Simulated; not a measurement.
# Ir, r2SCAN +U: a self-consistent calculation at fixed positions

Program: an electronic-structure code (development build), plane waves with its own PAW datasets. The cell is a known structure type with other elements put in, then strained and with its atoms displaced. It was generated, and needn't be a real material.

## Input

Lengths are in Å, energies in eV and positions fractional. Keys for the starting density, mixing and convergence are left out.

```yaml
crystal:
  lattice:
    - [-1.584129, 1.536937, 1.60106]
    - [1.603134, -1.555682, 1.63881]
    - [1.599042, 1.570594, -1.619805]
  atoms:
    - { symbol: Ir, position: [0.951194, 0.961736, 0.031878] }
kpoints:
  mp_grid: { grid: [8, 8, 8], shift: [0.0, 0.5, 0.0] }
magnetization:
  spin_polarized: false
scf:
  occupations: { method: fermi_dirac }
  lower_state_search: "off"
hamiltonian:
  pseudopotentials: { kind: paw }
  xc: r2scan
  hubbard:
    projectors: all-electron-ortho-atomic
    sites: [{ species: Ir, l: d, u_eff: 1.05 }]
basis:
  ecutwfc: 500
```

## Result

- Free energy: -11947.1169 eV per cell, -11947.1169 eV per atom (its zero depends on the PAW datasets)
- Energy extrapolated to zero smearing: -11947.0832 eV per cell
- Valence electrons: 17
- k-points at the start of the run: 256
- Spin: not polarised

Electrons near each atom are the smooth valence density's integral over a sphere (radii in Å: Ir 1.40). The spheres may overlap, only waves up to 11 Å⁻¹ are summed, and the values aren't ionic charges.

| Atom | Electrons |
|---|---|
| Ir 1 | 15.89 |

Eigenvalues of the Hubbard occupation matrices (for one spin):

- Ir 1 5d: 0.74 0.76 0.78 0.79 0.89

Long-wave Fourier components of the smooth valence density, as its integral over the cell times exp(-iG·r), in electrons:

| h k l | d, Å | Re | Im |
|---|---|---|---|
| 0 1 0 | 2.291 | 6.88 | 1.68 |
| 1 0 -1 | 2.264 | 6.10 | 3.39 |
| 0 1 -1 | 2.256 | 6.30 | 2.97 |
| 0 0 1 | 2.241 | 6.76 | -1.37 |
| 1 0 0 | 2.229 | 6.51 | 2.06 |
| 1 -1 0 | 2.219 | 6.78 | 0.45 |
| 1 1 -1 | 1.620 | 2.65 | 2.46 |
| 1 -1 -1 | 1.601 | 3.40 | 0.93 |
| 1 -1 1 | 1.554 | 3.26 | -0.44 |
| 0 2 -1 | 1.319 | 1.43 | 1.16 |
| 1 1 -2 | 1.313 | 1.06 | 1.48 |
| 1 1 0 | 1.312 | 1.54 | 0.94 |
| 0 1 1 | 1.310 | 1.80 | 0.07 |
| 1 -2 0 | 1.306 | 1.75 | -0.31 |

This state isn't known to be the ground state.
